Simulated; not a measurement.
# Cu2Br6Rb2, PBE +U: a self-consistent calculation at fixed positions

Program: an electronic-structure code (development build), plane waves with its own PAW datasets. The cell is a known structure type with other elements put in, at an estimated volume. It was generated, and needn't be a real material.

## Input

Lengths are in Å, energies in eV and positions fractional. Keys for the starting density, mixing and convergence are left out.

```yaml
crystal:
  lattice:
    - [0.0, 5.26260955, 5.26260955]
    - [5.26260955, 0.0, 5.26260955]
    - [5.26260955, 5.26260955, 0.0]
  atoms:
    - { symbol: Cu, position: [0.0, 0.0, 0.0], spin: 1.0 }
    - { symbol: Cu, position: [0.5, 0.5, 0.5], spin: -1.0 }
    - { symbol: Br, position: [0.75, 0.25, 0.25] }
    - { symbol: Br, position: [0.25, 0.75, 0.75] }
    - { symbol: Br, position: [0.25, 0.75, 0.25] }
    - { symbol: Br, position: [0.75, 0.25, 0.75] }
    - { symbol: Br, position: [0.25, 0.25, 0.75] }
    - { symbol: Br, position: [0.75, 0.75, 0.25] }
    - { symbol: Rb, position: [0.25, 0.25, 0.25] }
    - { symbol: Rb, position: [0.75, 0.75, 0.75] }
kpoints:
  mp_grid: { grid: [3, 3, 3], shift: [0.0, 0.0, 0.0] }
magnetization:
  spin_polarized: true
scf:
  occupations: { method: gaussian, width: 0.055 }
hamiltonian:
  pseudopotentials: { kind: paw }
  xc: pbe
  hubbard:
    projectors: all-electron-ortho-atomic
    sites: [{ species: Cu, l: d, u_eff: 2.5 }]
basis:
  ecutwfc: 420
```

## Result

- Free energy: -36492.0641 eV per cell, -3649.2064 eV per atom (its zero depends on the PAW datasets)
- Energy extrapolated to zero smearing: -36492.0580 eV per cell
- Valence electrons: 98
- k-points at the start of the run: 4
- Spin: collinear
- Total spin moment of the cell: about 0.6 μB

Electrons near each atom are the smooth valence density's integral over a sphere (radii in Å: Cu 1.40, Br 1.40, Rb 1.40). The spheres may overlap, only waves up to 11 Å⁻¹ are summed, and the values aren't ionic charges. The spin moments are the program's own, from other spheres that don't overlap.

| Atom | Electrons | Spin moment, μB |
|---|---|---|
| Cu 1 | 18.18 | 0.13 |
| Cu 2 | 18.18 | 0.13 |
| Br 3 | 6.05 | 0.06 |
| Br 4 | 6.05 | 0.06 |
| Br 5 | 6.05 | 0.06 |
| Br 6 | 6.05 | 0.06 |
| Br 7 | 6.05 | 0.06 |
| Br 8 | 6.05 | 0.06 |
| Rb 9 | 7.42 | 0.00 |
| Rb 10 | 7.42 | 0.00 |

Long-wave Fourier components of the smooth valence density, as its integral over the cell times exp(-iG·r), in electrons:

| h k l | d, Å | Re | Im |
|---|---|---|---|
| 0 1 1 | 5.263 | 31.5 | 0.00 |
| 1 0 1 | 5.263 | 31.5 | 0.00 |
| 1 1 0 | 5.263 | 31.5 | 0.00 |
| 0 1 -1 | 3.721 | 33.9 | 0.00 |
| 1 0 -1 | 3.721 | 33.9 | 0.00 |
| 1 1 2 | 3.721 | 33.9 | 0.00 |
| 1 2 1 | 3.721 | 33.9 | 0.00 |
| 1 -1 0 | 3.721 | 33.9 | 0.00 |
| 2 1 1 | 3.721 | 33.9 | 0.00 |
| 0 0 2 | 3.038 | 3.21 | 0.00 |
| 0 2 0 | 3.038 | 3.21 | 0.00 |
| 2 0 0 | 3.038 | 3.21 | 0.00 |
| 2 2 2 | 3.038 | 3.21 | 0.00 |
| 0 2 2 | 2.631 | 46.9 | 0.00 |

This state isn't known to be the ground state.
